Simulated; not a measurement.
# Ba3P3Na3, r2SCAN: a self-consistent calculation at fixed positions

Program: an electronic-structure code (development build), plane waves with its own PAW datasets. The cell is a slab in vacuum. It was generated, and needn't be a real material.

## Input

Lengths are in Å, energies in eV and positions fractional. Keys for the starting density, mixing and convergence are left out.

```yaml
crystal:
  lattice:
    - [7.808773, 0.0, 0.0]
    - [-0.003395, -4.596811, 0.0]
    - [0.0, 0.0, 15.614638]
  atoms:
    - { symbol: Ba, position: [0.714602, 0.504032, 0.130226] }
    - { symbol: Ba, position: [0.857377, 0.511322, 0.388879] }
    - { symbol: Ba, position: [0.239731, 0.468656, 0.194963] }
    - { symbol: P, position: [0.460788, 0.007037, 0.092658] }
    - { symbol: P, position: [0.953577, 0.009584, 0.236836] }
    - { symbol: Na, position: [0.549618, 0.026745, 0.273094] }
    - { symbol: Na, position: [0.204876, 0.006813, 0.382896] }
    - { symbol: Na, position: [0.037381, 0.94577, 0.056825] }
    - { symbol: P, position: [0.419296, 0.473222, 0.376403] }
kpoints:
  mp_grid: { grid: [3, 4, 1], shift: [0.5, 0.0, 0.0] }
magnetization:
  spin_polarized: false
scf:
  occupations: { method: fermi_dirac }
  lower_state_search: "off"
hamiltonian:
  pseudopotentials: { kind: paw }
  xc: r2scan
basis:
  ecutwfc: 500
```

## Result

- Free energy: -24640.8804 eV per cell, -2737.8756 eV per atom (its zero depends on the PAW datasets)
- Energy extrapolated to zero smearing: -24640.8266 eV per cell
- Valence electrons: 72
- k-points at the start of the run: 7
- Spin: not polarised

Electrons near each atom are the smooth valence density's integral over a sphere (radii in Å: Ba 1.40, P 1.39, Na 1.40). The spheres may overlap, only waves up to 11 Å⁻¹ are summed, and the values aren't ionic charges.

| Atom | Electrons |
|---|---|
| Ba 1 | 7.40 |
| Ba 2 | 7.32 |
| Ba 3 | 7.41 |
| P 4 | 4.32 |
| P 5 | 4.38 |
| Na 6 | 8.36 |
| Na 7 | 8.32 |
| Na 8 | 8.22 |
| P 9 | 4.26 |

Long-wave Fourier components of the smooth valence density, as its integral over the cell times exp(-iG·r), in electrons:

| h k l | d, Å | Re | Im |
|---|---|---|---|
| 0 0 1 | 15.615 | 3.95 | -50.8 |
| 1 0 0 | 7.809 | 1.64 | -3.55 |
| 0 0 2 | 7.807 | -9.18 | -0.46 |
| 1 0 1 | 6.984 | -0.48 | 4.36 |
| 1 0 -1 | 6.984 | 3.95 | 0.49 |
| 1 0 2 | 5.521 | 11.9 | -0.60 |
| 1 0 -2 | 5.521 | 3.92 | -0.27 |
| 0 0 3 | 5.205 | 5.25 | -15.3 |
| 0 1 0 | 4.597 | 8.21 | -0.67 |
| 0 1 1 | 4.410 | 2.13 | -2.27 |
| 0 1 -1 | 4.410 | 6.06 | 7.13 |
| 1 0 3 | 4.331 | -0.17 | -10.8 |
| 1 0 -3 | 4.331 | 4.09 | 5.67 |
| 1 -1 0 | 3.963 | 2.97 | -12.6 |

This state isn't known to be the ground state.
